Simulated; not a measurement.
# Ni4Li2Sn2, PBE: a self-consistent calculation at fixed positions

Program: an electronic-structure code (development build), plane waves with its own PAW datasets. The cell is strained, with displaced atoms. It was generated, and needn't be a real material.

## Input

Lengths are in Å, energies in eV and positions fractional. Keys for the starting density, mixing and convergence are left out.

```yaml
crystal:
  lattice:
    - [-3.112691, 0.054609, 3.125416]
    - [3.104873, 0.041493, 3.117598]
    - [-0.013117, 5.9877, 0.096102]
  atoms:
    - { symbol: Ni, position: [0.982038, 0.506948, 0.263777] }
    - { symbol: Ni, position: [0.484642, 0.00691, 0.730007] }
    - { symbol: Ni, position: [0.004169, 0.500053, 0.751529] }
    - { symbol: Ni, position: [0.518944, 0.032638, 0.257054] }
    - { symbol: Li, position: [0.986289, 0.000481, 0.486114] }
    - { symbol: Li, position: [0.527317, 0.493093, 0.002201] }
    - { symbol: Sn, position: [0.004985, 0.016423, 0.998471] }
    - { symbol: Sn, position: [0.479764, 0.488536, 0.495895] }
kpoints:
  mp_grid: { grid: [4, 4, 3], shift: [0.0, 0.0, 0.0] }
magnetization:
  spin_polarized: false
scf:
  occupations: { method: fermi_dirac }
  lower_state_search: "off"
hamiltonian:
  pseudopotentials: { kind: paw }
  xc: pbe
basis:
  ecutwfc: 420
```

## Result

- Free energy: -35818.4370 eV per cell, -4477.3046 eV per atom (its zero depends on the PAW datasets)
- Energy extrapolated to zero smearing: -35818.3470 eV per cell
- Valence electrons: 106
- k-points at the start of the run: 26
- Spin: not polarised

Electrons near each atom are the smooth valence density's integral over a sphere (radii in Å: Ni 1.38, Li 1.40, Sn 1.40). The spheres may overlap, only waves up to 11 Å⁻¹ are summed, and the values aren't ionic charges.

| Atom | Electrons |
|---|---|
| Ni 1 | 17.54 |
| Ni 2 | 17.51 |
| Ni 3 | 17.53 |
| Ni 4 | 17.56 |
| Li 5 | 3.05 |
| Li 6 | 2.96 |
| Sn 7 | 12.38 |
| Sn 8 | 12.49 |

Long-wave Fourier components of the smooth valence density, as its integral over the cell times exp(-iG·r), in electrons:

| h k l | d, Å | Re | Im |
|---|---|---|---|
| 0 0 1 | 5.986 | -4.11 | -0.51 |
| 1 0 0 | 4.410 | 0.19 | 0.63 |
| 0 1 0 | 4.399 | -0.35 | -5.16 |
| 1 0 1 | 3.594 | 21.1 | 1.41 |
| 0 1 1 | 3.578 | 11.3 | 0.08 |
| 0 1 -1 | 3.513 | 14.6 | -0.51 |
| 1 0 -1 | 3.508 | 10.4 | 0.63 |
| 1 1 0 | 3.120 | -34.3 | 3.57 |
| 1 -1 0 | 3.109 | -34.5 | -4.12 |
| 0 0 2 | 2.993 | -33.7 | 1.29 |
| 1 1 1 | 2.803 | 7.00 | -3.91 |
| 1 -1 1 | 2.764 | 1.48 | -0.30 |
| 1 -1 -1 | 2.754 | 4.82 | 0.37 |
| 1 1 -1 | 2.732 | -0.40 | -1.93 |

This state isn't known to be the ground state.
